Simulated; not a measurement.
# BiAgCs2Br6, PBE: a self-consistent calculation at fixed positions

Program: an electronic-structure code (development build), plane waves with its own PAW datasets. The cell is strained, with displaced atoms. It was generated, and needn't be a real material.

## Input

Lengths are in Å, energies in eV and positions fractional. Keys for the starting density, mixing and convergence are left out.

```yaml
crystal:
  lattice:
    - [-0.001474, 5.622565, 5.622114]
    - [5.621248, 0.000474, 5.620166]
    - [5.621071, 5.62044, 0.000651]
  atoms:
    - { symbol: Bi, position: [0.003868, 0.004572, 0.99537] }
    - { symbol: Ag, position: [0.480941, 0.507816, 0.502782] }
    - { symbol: Cs, position: [0.253748, 0.247053, 0.258879] }
    - { symbol: Cs, position: [0.752195, 0.735848, 0.757516] }
    - { symbol: Br, position: [0.251785, 0.755351, 0.244102] }
    - { symbol: Br, position: [0.25106, 0.758413, 0.758584] }
    - { symbol: Br, position: [0.746022, 0.261134, 0.746462] }
    - { symbol: Br, position: [0.756457, 0.252682, 0.231358] }
    - { symbol: Br, position: [0.240969, 0.258052, 0.746751] }
    - { symbol: Br, position: [0.75168, 0.738603, 0.239447] }
kpoints:
  mp_grid: { grid: [3, 3, 3], shift: [0.0, 0.0, 0.0] }
magnetization:
  spin_polarized: false
scf:
  occupations: { method: fermi_dirac }
  lower_state_search: "off"
hamiltonian:
  pseudopotentials: { kind: paw }
  xc: pbe
basis:
  ecutwfc: 420
```

## Result

- Free energy: -48038.8662 eV per cell, -4803.8866 eV per atom (its zero depends on the PAW datasets)
- Energy extrapolated to zero smearing: -48038.8662 eV per cell
- Valence electrons: 94
- k-points at the start of the run: 14
- Spin: not polarised

Electrons near each atom are the smooth valence density's integral over a sphere (radii in Å: Bi 1.40, Ag 1.40, Cs 1.40, Br 1.40). The spheres may overlap, only waves up to 11 Å⁻¹ are summed, and the values aren't ionic charges.

| Atom | Electrons |
|---|---|
| Bi 1 | 12.67 |
| Ag 2 | 17.88 |
| Cs 3 | 6.67 |
| Cs 4 | 6.67 |
| Br 5 | 6.10 |
| Br 6 | 6.11 |
| Br 7 | 6.08 |
| Br 8 | 6.10 |
| Br 9 | 6.11 |
| Br 10 | 6.07 |

Long-wave Fourier components of the smooth valence density, as its integral over the cell times exp(-iG·r), in electrons:

| h k l | d, Å | Re | Im |
|---|---|---|---|
| 1 0 0 | 6.493 | -4.16 | -2.29 |
| 1 1 1 | 6.491 | -3.45 | -1.25 |
| 0 1 0 | 6.490 | -5.78 | 0.46 |
| 0 0 1 | 6.490 | -3.29 | 0.69 |
| 0 1 1 | 5.622 | 27.0 | -0.74 |
| 1 0 1 | 5.621 | 26.9 | 3.06 |
| 1 1 0 | 5.621 | 27.0 | -1.42 |
| 1 -1 0 | 3.976 | 25.1 | 1.38 |
| 2 1 1 | 3.976 | 25.1 | 0.53 |
| 1 0 -1 | 3.975 | 25.2 | 2.27 |
| 1 1 2 | 3.974 | 25.3 | 0.81 |
| 1 2 1 | 3.974 | 25.4 | -0.91 |
| 0 1 -1 | 3.974 | 25.2 | 0.35 |
| 1 -1 -1 | 3.391 | -5.27 | -2.76 |

This state isn't known to be the ground state.
